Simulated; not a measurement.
# Na4Te2Sn8, a composed functional: a self-consistent calculation at fixed positions

Program: an electronic-structure code (development build), plane waves with its own PAW datasets. The cell is a known structure type with other elements put in, at an estimated volume. It was generated, and needn't be a real material.

## Input

Lengths are in Å, energies in eV and positions fractional. Keys for the starting density, mixing and convergence are left out.

```yaml
crystal:
  lattice:
    - [0.0, 6.624687, 0.0]
    - [9.397569, -3.312343, 0.0]
    - [0.451502, 0.0, -6.563772]
  atoms:
    - { symbol: Na, position: [0.1994, 0.5962, 0.1999] }
    - { symbol: Na, position: [0.6032, 0.4038, 0.3001] }
    - { symbol: Na, position: [0.8006, 0.4038, 0.8001] }
    - { symbol: Na, position: [0.3968, 0.5962, 0.6999] }
    - { symbol: Te, position: [0.7786, 0.0, 0.75] }
    - { symbol: Te, position: [0.2214, 0.0, 0.25] }
    - { symbol: Sn, position: [0.21534, 0.8451, 0.77201] }
    - { symbol: Sn, position: [0.37024, 0.1549, 0.72799] }
    - { symbol: Sn, position: [0.78466, 0.1549, 0.22799] }
    - { symbol: Sn, position: [0.62976, 0.8451, 0.27201] }
    - { symbol: Sn, position: [0.82875, 0.69582, 0.01422] }
    - { symbol: Sn, position: [0.13293, 0.30418, 0.48578] }
    - { symbol: Sn, position: [0.17125, 0.30418, 0.98578] }
    - { symbol: Sn, position: [0.86707, 0.69582, 0.51422] }
kpoints:
  mp_grid: { grid: [3, 2, 3], shift: [0.5, 0.0, 0.0] }
magnetization:
  spin_polarized: false
scf:
  occupations: { method: cold, width: 0.2652 }
  lower_state_search: "off"
hamiltonian:
  pseudopotentials: { kind: paw }
  xc: { exchange: rpbe, correlation: lda }
basis:
  ecutwfc: 420
```

## Result

- Free energy: -68815.6992 eV per cell, -4915.4071 eV per atom (its zero depends on the PAW datasets)
- Energy extrapolated to zero smearing: -68815.6862 eV per cell
- Valence electrons: 180
- k-points at the start of the run: 10
- Spin: not polarised

Electrons near each atom are the smooth valence density's integral over a sphere (radii in Å: Na 1.40, Te 1.40, Sn 1.40). The spheres may overlap, only waves up to 11 Å⁻¹ are summed, and the values aren't ionic charges.

| Atom | Electrons |
|---|---|
| Na 1 | 8.26 |
| Na 2 | 8.26 |
| Na 3 | 8.26 |
| Na 4 | 8.26 |
| Te 5 | 14.00 |
| Te 6 | 14.00 |
| Sn 7 | 12.23 |
| Sn 8 | 12.23 |
| Sn 9 | 12.23 |
| Sn 10 | 12.23 |
| Sn 11 | 12.27 |
| Sn 12 | 12.27 |
| Sn 13 | 12.27 |
| Sn 14 | 12.27 |

Long-wave Fourier components of the smooth valence density, as its integral over the cell times exp(-iG·r), in electrons:

| h k l | d, Å | Re | Im |
|---|---|---|---|
| 0 1 0 | 9.375 | 13.8 | 0.00 |
| 1 0 0 | 6.246 | 13.5 | 0.00 |
| 1 -1 0 | 6.246 | 13.4 | 0.00 |
| 0 2 0 | 4.688 | -13.8 | 0.00 |
| 1 0 1 | 4.577 | 10.8 | 0.00 |
| 1 -1 -1 | 4.577 | -10.8 | 0.00 |
| 1 1 0 | 4.546 | -18.6 | 0.00 |
| 1 -2 0 | 4.546 | -18.6 | 0.00 |
| 1 0 -1 | 4.474 | -3.31 | 0.00 |
| 1 -1 1 | 4.474 | 3.31 | 0.00 |
| 1 -2 -1 | 3.828 | 5.18 | 0.00 |
| 1 1 1 | 3.828 | -5.18 | 0.00 |
| 1 1 -1 | 3.653 | 6.19 | 0.00 |
| 1 -2 1 | 3.653 | -6.17 | 0.00 |

This state isn't known to be the ground state.
